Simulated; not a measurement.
# Zn4La, PBE with spin-orbit coupling: a self-consistent calculation at fixed positions

Program: an electronic-structure code (development build), plane waves with its own PAW datasets. The cell is a known structure type with other elements put in, then strained and with its atoms displaced. It was generated, and needn't be a real material.

## Input

Lengths are in Å, energies in eV and positions fractional. Keys for the starting density, mixing and convergence are left out.

```yaml
crystal:
  lattice:
    - [-0.021297, 4.449532, 0.175179]
    - [4.268705, -0.021297, -0.055707]
    - [2.191229, 2.001776, -5.112734]
  atoms:
    - { symbol: Zn, position: [0.742502, 0.253186, 0.50678] }
    - { symbol: Zn, position: [0.25675, 0.748237, 0.49626] }
    - { symbol: Zn, position: [0.376502, 0.374108, 0.242422] }
    - { symbol: Zn, position: [0.630818, 0.615157, 0.757569] }
    - { symbol: La, position: [0.993294, 0.003198, 0.008044] }
kpoints:
  mp_grid: { grid: [4, 5, 4], shift: [0.5, 0.0, 0.5] }
magnetization:
  noncollinear: true
  spin_orbit: true
scf:
  occupations: { method: gaussian, width: 0.0397 }
hamiltonian:
  pseudopotentials: { kind: paw_fr }
  xc: pbe
basis:
  ecutwfc: 420
```

## Result

- Free energy: -19533.3191 eV per cell, -3906.6638 eV per atom (its zero depends on the PAW datasets)
- Energy extrapolated to zero smearing: -19533.3176 eV per cell
- Valence electrons: 59
- k-points at the start of the run: 40
- Spin: spinor wavefunctions, with every site's spin moment under 0.01 μB

Electrons near each atom are the smooth valence density's integral over a sphere (radii in Å: Zn 1.40, La 1.40). The spheres may overlap, only waves up to 11 Å⁻¹ are summed, and the values aren't ionic charges.

| Atom | Electrons |
|---|---|
| Zn 1 | 11.35 |
| Zn 2 | 11.35 |
| Zn 3 | 11.43 |
| Zn 4 | 11.43 |
| La 5 | 8.15 |

Long-wave Fourier components of the smooth valence density, as its integral over the cell times exp(-iG·r), in electrons:

| h k l | d, Å | Re | Im |
|---|---|---|---|
| 0 0 1 | 5.159 | -12.4 | -0.19 |
| 1 0 0 | 4.201 | -8.40 | 0.58 |
| 0 1 1 | 3.980 | -7.11 | -0.91 |
| 1 0 1 | 3.964 | -8.37 | 0.29 |
| 0 1 0 | 3.908 | -8.47 | -0.59 |
| 1 -1 0 | 3.089 | 4.06 | -0.84 |
| 1 1 1 | 3.064 | 4.00 | 0.27 |
| 1 0 -1 | 2.831 | 16.0 | 0.09 |
| 1 -1 -1 | 2.741 | 19.3 | 0.63 |
| 0 1 2 | 2.712 | 12.4 | -0.01 |
| 1 1 0 | 2.678 | 19.1 | 0.03 |
| 0 1 -1 | 2.645 | 13.0 | 0.45 |
| 1 0 2 | 2.619 | 13.1 | -0.41 |
| 1 1 2 | 2.592 | 19.6 | -0.54 |

This state isn't known to be the ground state.
